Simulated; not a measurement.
# VF3K, a composed functional: a self-consistent calculation at fixed positions

Program: an electronic-structure code (development build), plane waves with its own PAW datasets. The cell matches entry 4344527 of the Crystallography Open Database, at 0.975 times its volume per atom.

## Input

Lengths are in Å, energies in eV and positions fractional. Keys for the starting density, mixing and convergence are left out.

```yaml
crystal:
  lattice:
    - [4.096558, 0.0, 0.0]
    - [0.0, 4.096558, 0.0]
    - [0.0, 0.0, 4.096558]
  atoms:
    - { symbol: V, position: [0.5, 0.5, 0.5], spin: 2.0 }
    - { symbol: F, position: [0.5, 0.5, 0.0] }
    - { symbol: F, position: [0.0, 0.5, 0.5] }
    - { symbol: F, position: [0.5, 0.0, 0.5] }
    - { symbol: K, position: [0.0, 0.0, 0.0] }
kpoints:
  mp_grid: { grid: [3, 3, 3], shift: [0, 0, 0] }
magnetization:
  spin_polarized: true
scf:
  occupations: { method: methfessel_paxton, width: 0.0368 }
hamiltonian:
  pseudopotentials: { kind: paw }
  xc: { exchange: pbesol, correlation: pbesol, exx: { coeff: 0.233 } }
basis:
  ecutwfc: 420
```

## Result

The hybrid ran on the mesh above. Its free energy and density were then corrected to a 5×5×5 mesh, by adding the change that a PBEsol run showed between the two meshes.

- Free energy: -6828.4848 eV per cell, -1365.6970 eV per atom (its zero depends on the PAW datasets)
- Valence electrons: 43
- k-points at the start of the run: 4
- Spin: collinear
- Total spin moment of the cell: about 3.0 μB

Electrons near each atom are the smooth valence density's integral over a sphere (radii in Å: V 1.40, F 0.96, K 1.40). The spheres may overlap, only waves up to 11 Å⁻¹ are summed, and the values aren't ionic charges. The spin moments are the program's own, from other spheres that don't overlap.

| Atom | Electrons | Spin moment, μB |
|---|---|---|
| V 1 | 12.45 | 2.23 |
| F 2 | 6.77 | 0.03 |
| F 3 | 6.77 | 0.03 |
| F 4 | 6.77 | 0.03 |
| K 5 | 7.83 | 0.00 |

Long-wave Fourier components of the smooth valence density, as its integral over the cell times exp(-iG·r), in electrons:

| h k l | d, Å | Re | Im |
|---|---|---|---|
| 0 0 1 | 4.097 | -9.85 | 0.00 |
| 0 1 0 | 4.097 | -9.85 | 0.00 |
| 1 0 0 | 4.097 | -9.85 | 0.00 |
| 0 1 1 | 2.897 | 7.65 | 0.00 |
| 0 1 -1 | 2.897 | 7.65 | 0.00 |
| 1 0 1 | 2.897 | 7.65 | 0.00 |
| 1 0 -1 | 2.897 | 7.65 | 0.00 |
| 1 1 0 | 2.897 | 7.65 | 0.00 |
| 1 -1 0 | 2.897 | 7.65 | 0.00 |
| 1 1 1 | 2.365 | 11.0 | 0.00 |
| 1 1 -1 | 2.365 | 11.0 | 0.00 |
| 1 -1 1 | 2.365 | 11.0 | 0.00 |
| 1 -1 -1 | 2.365 | 11.0 | 0.00 |
| 0 0 2 | 2.048 | 21.4 | 0.00 |

This state isn't known to be the ground state.
